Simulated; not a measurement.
# Ag6Se4Rb, r2SCAN: a self-consistent calculation at fixed positions

Program: an electronic-structure code (development build), plane waves with its own PAW datasets. The cell is a crystal's, with a point defect. It was generated, and needn't be a real material.

## Input

Lengths are in Å, energies in eV and positions fractional. Keys for the starting density, mixing and convergence are left out.

```yaml
crystal:
  lattice:
    - [-0.005833, 4.381275, 0.022246]
    - [8.18263, -2.20166, -0.002949]
    - [3.518506, -0.045607, -8.103161]
  atoms:
    - { symbol: Ag, position: [0.013068, 0.101524, 0.584568] }
    - { symbol: Ag, position: [0.982717, 0.875019, 0.416343] }
    - { symbol: Se, position: [0.519429, 0.069049, 0.78522] }
    - { symbol: Se, position: [0.50051, 0.968549, 0.226968] }
    - { symbol: Ag, position: [0.549529, 0.172346, 0.353637] }
    - { symbol: Ag, position: [0.38895, 0.82652, 0.647112] }
    - { symbol: Ag, position: [0.729468, 0.385913, 0.545258] }
    - { symbol: Ag, position: [0.312129, 0.608331, 0.469502] }
    - { symbol: Se, position: [0.203368, 0.449281, 0.252657] }
    - { symbol: Se, position: [0.813531, 0.606127, 0.716224] }
    - { symbol: Rb, position: [0.178501, 0.268766, 0.989756] }
kpoints:
  mp_grid: { grid: [4, 3, 3], shift: [0.5, 0.0, 0.5] }
magnetization:
  spin_polarized: false
scf:
  occupations: { method: fermi_dirac }
  lower_state_search: "off"
hamiltonian:
  pseudopotentials: { kind: paw }
  xc: r2scan
basis:
  ecutwfc: 500
```

## Result

- Free energy: -70816.3220 eV per cell, -6437.8475 eV per atom (its zero depends on the PAW datasets)
- Energy extrapolated to zero smearing: -70816.2303 eV per cell
- Valence electrons: 187
- k-points at the start of the run: 18
- Spin: not polarised

Electrons near each atom are the smooth valence density's integral over a sphere (radii in Å: Ag 1.40, Se 1.40, Rb 1.40). The spheres may overlap, only waves up to 11 Å⁻¹ are summed, and the values aren't ionic charges.

| Atom | Electrons |
|---|---|
| Ag 1 | 18.01 |
| Ag 2 | 18.13 |
| Se 3 | 14.94 |
| Se 4 | 15.11 |
| Ag 5 | 18.13 |
| Ag 6 | 18.07 |
| Ag 7 | 18.04 |
| Ag 8 | 18.03 |
| Se 9 | 14.82 |
| Se 10 | 14.96 |
| Rb 11 | 7.48 |

Long-wave Fourier components of the smooth valence density, as its integral over the cell times exp(-iG·r), in electrons:

| h k l | d, Å | Re | Im |
|---|---|---|---|
| 0 0 1 | 8.106 | -77.0 | 1.66 |
| 0 1 0 | 7.506 | 17.4 | -4.83 |
| 0 1 1 | 7.088 | -11.8 | -10.5 |
| 0 1 -1 | 4.661 | 11.2 | -11.0 |
| 0 1 2 | 4.364 | -8.18 | 0.47 |
| 1 0 0 | 4.207 | -18.1 | -7.77 |
| 1 -1 0 | 4.204 | -29.3 | -2.22 |
| 0 2 1 | 4.079 | 20.8 | -7.29 |
| 0 0 2 | 4.053 | -9.46 | -4.85 |
| 1 -1 -1 | 3.931 | -9.99 | 6.45 |
| 1 0 1 | 3.900 | -24.6 | -0.45 |
| 0 2 0 | 3.753 | 19.9 | -7.43 |
| 1 0 -1 | 3.588 | 12.1 | -8.58 |
| 1 -1 1 | 3.560 | 19.7 | 6.72 |

This state isn't known to be the ground state.
